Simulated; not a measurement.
# Te4Li8, a composed functional: a self-consistent calculation at fixed positions

Program: an electronic-structure code (development build), plane waves with its own PAW datasets. The cell is strained, with displaced atoms. It was generated, and needn't be a real material.

## Input

Lengths are in Å, energies in eV and positions fractional. Keys for the starting density, mixing and convergence are left out.

```yaml
crystal:
  lattice:
    - [-3.315614, 6.505008, 3.166896]
    - [3.525631, -3.225827, 6.490454]
    - [3.433568, 3.275937, 0.071087]
  atoms:
    - { symbol: Te, position: [0.946348, 0.958708, 0.056859] }
    - { symbol: Te, position: [0.987738, 0.510403, 0.503014] }
    - { symbol: Te, position: [0.481981, 0.749902, 0.772107] }
    - { symbol: Te, position: [0.515662, 0.240815, 0.224942] }
    - { symbol: Li, position: [0.124653, 0.208145, 0.467042] }
    - { symbol: Li, position: [0.141164, 0.718283, 0.892544] }
    - { symbol: Li, position: [0.631697, 0.937834, 0.179852] }
    - { symbol: Li, position: [0.604834, 0.435294, 0.603166] }
    - { symbol: Li, position: [0.405861, 0.546537, 0.297847] }
    - { symbol: Li, position: [0.380343, 0.066766, 0.791836] }
    - { symbol: Li, position: [0.859828, 0.314158, 0.049285] }
    - { symbol: Li, position: [0.863545, 0.825928, 0.498566] }
kpoints:
  mp_grid: { grid: [3, 3, 4], shift: [0.5, 0.0, 0.5] }
magnetization:
  spin_polarized: false
scf:
  occupations: { method: fermi_dirac, width: 0.0381 }
  lower_state_search: "off"
hamiltonian:
  pseudopotentials: { kind: paw }
  xc: { exchange: { slater: 0.83, rpw86: 0.17 }, correlation: pbe }
basis:
  ecutwfc: 420
```

## Result

- Free energy: -28862.5202 eV per cell, -2405.2100 eV per atom (its zero depends on the PAW datasets)
- Energy extrapolated to zero smearing: -28862.5202 eV per cell
- Valence electrons: 88
- k-points at the start of the run: 18
- Spin: not polarised

Electrons near each atom are the smooth valence density's integral over a sphere (radii in Å: Te 1.40, Li 1.40). The spheres may overlap, only waves up to 11 Å⁻¹ are summed, and the values aren't ionic charges.

| Atom | Electrons |
|---|---|
| Te 1 | 14.27 |
| Te 2 | 14.14 |
| Te 3 | 14.19 |
| Te 4 | 14.22 |
| Li 5 | 2.44 |
| Li 6 | 2.68 |
| Li 7 | 2.85 |
| Li 8 | 2.64 |
| Li 9 | 2.58 |
| Li 10 | 2.55 |
| Li 11 | 2.64 |
| Li 12 | 3.04 |

Long-wave Fourier components of the smooth valence density, as the integral over the cell of the density times exp(-iG·r), in electrons:

| h k l | d, Å | Re | Im |
|---|---|---|---|
| 0 1 0 | 7.868 | 0.60 | 4.44 |
| 1 0 0 | 7.493 | -1.65 | 6.21 |
| 1 -1 0 | 6.108 | -2.75 | -0.77 |
| 1 1 0 | 4.931 | 0.48 | 7.45 |
| 0 0 1 | 4.544 | 1.47 | -4.55 |
| 1 0 1 | 4.493 | 1.56 | -0.69 |
| 0 1 1 | 4.135 | 1.49 | -1.87 |
| 0 2 0 | 3.934 | -1.84 | 4.61 |
| 1 -1 1 | 3.933 | -2.10 | -2.64 |
| 1 1 1 | 3.870 | 45.9 | 3.28 |
| 1 -2 0 | 3.832 | 43.4 | -0.80 |
| 0 1 -1 | 3.762 | 43.0 | 6.28 |
| 2 0 0 | 3.747 | 41.7 | 8.98 |
| 2 -1 0 | 3.699 | 3.16 | 2.44 |

This state isn't known to be the ground state.
